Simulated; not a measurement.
# C4BGeAlH8, r2SCAN: a self-consistent calculation at fixed positions

Program: an electronic-structure code (development build), plane waves with its own PAW datasets. The system is an isolated atom, molecule or cluster in a periodic box.

## Input

Lengths are in Å, energies in eV and positions fractional. Keys for the starting density, mixing and convergence are left out.

```yaml
crystal:
  lattice:
    - [14.334241, 0.0, 0.0]
    - [0.0, 13.178721, 0.0]
    - [0.0, 0.0, 14.56074]
  atoms:
    - { symbol: C, position: [0.383224139, 0.587583454, 0.551844437] }
    - { symbol: B, position: [0.442368203, 0.497230547, 0.591113901] }
    - { symbol: C, position: [0.387556765, 0.396696922, 0.621856573] }
    - { symbol: C, position: [0.557179581, 0.502956697, 0.600444252] }
    - { symbol: C, position: [0.612901167, 0.470793125, 0.532217249] }
    - { symbol: Ge, position: [0.566893701, 0.41715707, 0.419668214] }
    - { symbol: Al, position: [0.526921855, 0.362667139, 0.307442671] }
    - { symbol: H, position: [0.312300648, 0.578589479, 0.563661573] }
    - { symbol: H, position: [0.41249512, 0.660316587, 0.573375174] }
    - { symbol: H, position: [0.390796757, 0.587252156, 0.475210215] }
    - { symbol: H, position: [0.412804337, 0.369728976, 0.692557329] }
    - { symbol: H, position: [0.315381209, 0.408562493, 0.625463477] }
    - { symbol: H, position: [0.400603259, 0.339683413, 0.576918594] }
    - { symbol: H, position: [0.581616052, 0.533904278, 0.660934519] }
    - { symbol: H, position: [0.687699352, 0.478612779, 0.549215153] }
kpoints:
  mp_grid: { grid: [1, 1, 1], shift: [0.0, 0.0, 0.0] }
magnetization:
  spin_polarized: false
scf:
  occupations: { method: fermi_dirac }
  lower_state_search: "off"
hamiltonian:
  pseudopotentials: { kind: paw }
  xc: r2scan
basis:
  ecutwfc: 500
```

## Result

- Free energy: -6126.6656 eV per cell, -408.4444 eV per atom (its zero depends on the PAW datasets)
- Energy extrapolated to zero smearing: -6126.4845 eV per cell
- Valence electrons: 44
- k-points at the start of the run: 1
- Spin: not polarised

Electrons near each atom are the smooth valence density's integral over a sphere (radii in Å: C 1.06, B 1.15, Ge 1.40, Al 1.40, H 0.66). The spheres may overlap, only waves up to 11 Å⁻¹ are summed, and the values aren't ionic charges.

| Atom | Electrons |
|---|---|
| C 1 | 4.64 |
| B 2 | 3.39 |
| C 3 | 4.65 |
| C 4 | 4.53 |
| C 5 | 4.41 |
| Ge 6 | 13.38 |
| Al 7 | 2.42 |
| H 8 | 0.94 |
| H 9 | 0.87 |
| H 10 | 0.82 |
| H 11 | 0.80 |
| H 12 | 0.93 |
| H 13 | 0.97 |
| H 14 | 0.94 |
| H 15 | 0.85 |

Long-wave Fourier components of the smooth valence density, as its integral over the cell times exp(-iG·r), in electrons:

| h k l | d, Å | Re | Im |
|---|---|---|---|
| 0 0 1 | 14.561 | -35.0 | 3.13 |
| 1 0 0 | 14.334 | -35.7 | 1.18 |
| 0 1 0 | 13.179 | -36.7 | -10.2 |
| 1 0 1 | 10.215 | 34.2 | -2.62 |
| 1 0 -1 | 10.215 | 22.2 | -0.11 |
| 0 1 1 | 9.771 | 26.6 | 3.34 |
| 0 1 -1 | 9.771 | 32.9 | 9.97 |
| 1 1 0 | 9.702 | 32.9 | 6.85 |
| 1 -1 0 | 9.702 | 26.6 | -11.0 |
| 1 1 1 | 8.074 | -28.5 | -4.89 |
| 1 1 -1 | 8.074 | -25.9 | -2.84 |
| 1 -1 1 | 8.074 | -28.3 | 12.5 |
| 1 -1 -1 | 8.074 | -13.0 | 3.55 |
| 0 0 2 | 7.280 | 16.1 | -5.50 |

This state isn't known to be the ground state.
